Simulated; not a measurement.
# Sn4Nb4Rh4, r2SCAN: a self-consistent calculation at fixed positions

Program: an electronic-structure code (development build), plane waves with its own PAW datasets. The cell is strained, with displaced atoms. It was generated, and needn't be a real material.

## Input

Lengths are in Å, energies in eV and positions fractional. Keys for the starting density, mixing and convergence are left out.

```yaml
crystal:
  lattice:
    - [-3.174466, 6.159264, 3.061256]
    - [3.04269, -3.179186, 6.189844]
    - [3.039029, 3.044635, -0.065444]
  atoms:
    - { symbol: Sn, position: [0.111253, 0.194013, 0.438189] }
    - { symbol: Sn, position: [0.117234, 0.666155, 0.928452] }
    - { symbol: Sn, position: [0.620283, 0.949816, 0.19433] }
    - { symbol: Sn, position: [0.61523, 0.445977, 0.706814] }
    - { symbol: Nb, position: [0.016146, 0.004211, 0.981985] }
    - { symbol: Nb, position: [0.011334, 0.492116, 0.487184] }
    - { symbol: Nb, position: [0.500733, 0.754201, 0.761879] }
    - { symbol: Nb, position: [0.456819, 0.23821, 0.294867] }
    - { symbol: Rh, position: [0.248681, 0.359422, 0.844948] }
    - { symbol: Rh, position: [0.253634, 0.872108, 0.417448] }
    - { symbol: Rh, position: [0.737976, 0.110445, 0.648473] }
    - { symbol: Rh, position: [0.748206, 0.615751, 0.143279] }
kpoints:
  mp_grid: { grid: [3, 3, 4], shift: [0.0, 0.5, 0.0] }
magnetization:
  spin_polarized: false
scf:
  occupations: { method: fermi_dirac }
  lower_state_search: "off"
hamiltonian:
  pseudopotentials: { kind: paw }
  xc: r2scan
basis:
  ecutwfc: 500
```

## Result

- Free energy: -68064.8940 eV per cell, -5672.0745 eV per atom (its zero depends on the PAW datasets)
- Energy extrapolated to zero smearing: -68064.7086 eV per cell
- Valence electrons: 176
- k-points at the start of the run: 19
- Spin: not polarised

Electrons near each atom are the smooth valence density's integral over a sphere (radii in Å: Sn 1.40, Nb 1.40, Rh 1.40). The spheres may overlap, only waves up to 11 Å⁻¹ are summed, and the values aren't ionic charges.

| Atom | Electrons |
|---|---|
| Sn 1 | 13.08 |
| Sn 2 | 12.86 |
| Sn 3 | 12.85 |
| Sn 4 | 12.75 |
| Nb 5 | 11.23 |
| Nb 6 | 11.41 |
| Nb 7 | 11.27 |
| Nb 8 | 11.34 |
| Rh 9 | 16.50 |
| Rh 10 | 16.32 |
| Rh 11 | 16.34 |
| Rh 12 | 16.29 |

Long-wave Fourier components of the smooth valence density, as the integral over the cell of the density times exp(-iG·r), in electrons:

| h k l | d, Å | Re | Im |
|---|---|---|---|
| 0 1 0 | 7.470 | 0.53 | -2.50 |
| 1 0 0 | 7.170 | -0.88 | -4.56 |
| 1 -1 0 | 5.707 | 1.08 | 2.15 |
| 1 1 0 | 4.765 | -7.09 | -0.95 |
| 0 0 1 | 4.137 | -5.15 | 6.12 |
| 1 0 1 | 4.101 | 3.99 | 4.49 |
| 0 2 0 | 3.735 | 4.08 | -3.29 |
| 1 -1 1 | 3.719 | -1.22 | 0.58 |
| 0 1 1 | 3.658 | -1.03 | 2.23 |
| 1 -2 0 | 3.585 | -19.6 | 42.1 |
| 2 0 0 | 3.585 | -14.0 | -37.7 |
| 0 1 -1 | 3.582 | -17.1 | 31.8 |
| 2 -1 0 | 3.484 | -2.45 | 0.61 |
| 1 1 1 | 3.482 | -16.6 | 36.3 |

This state isn't known to be the ground state.
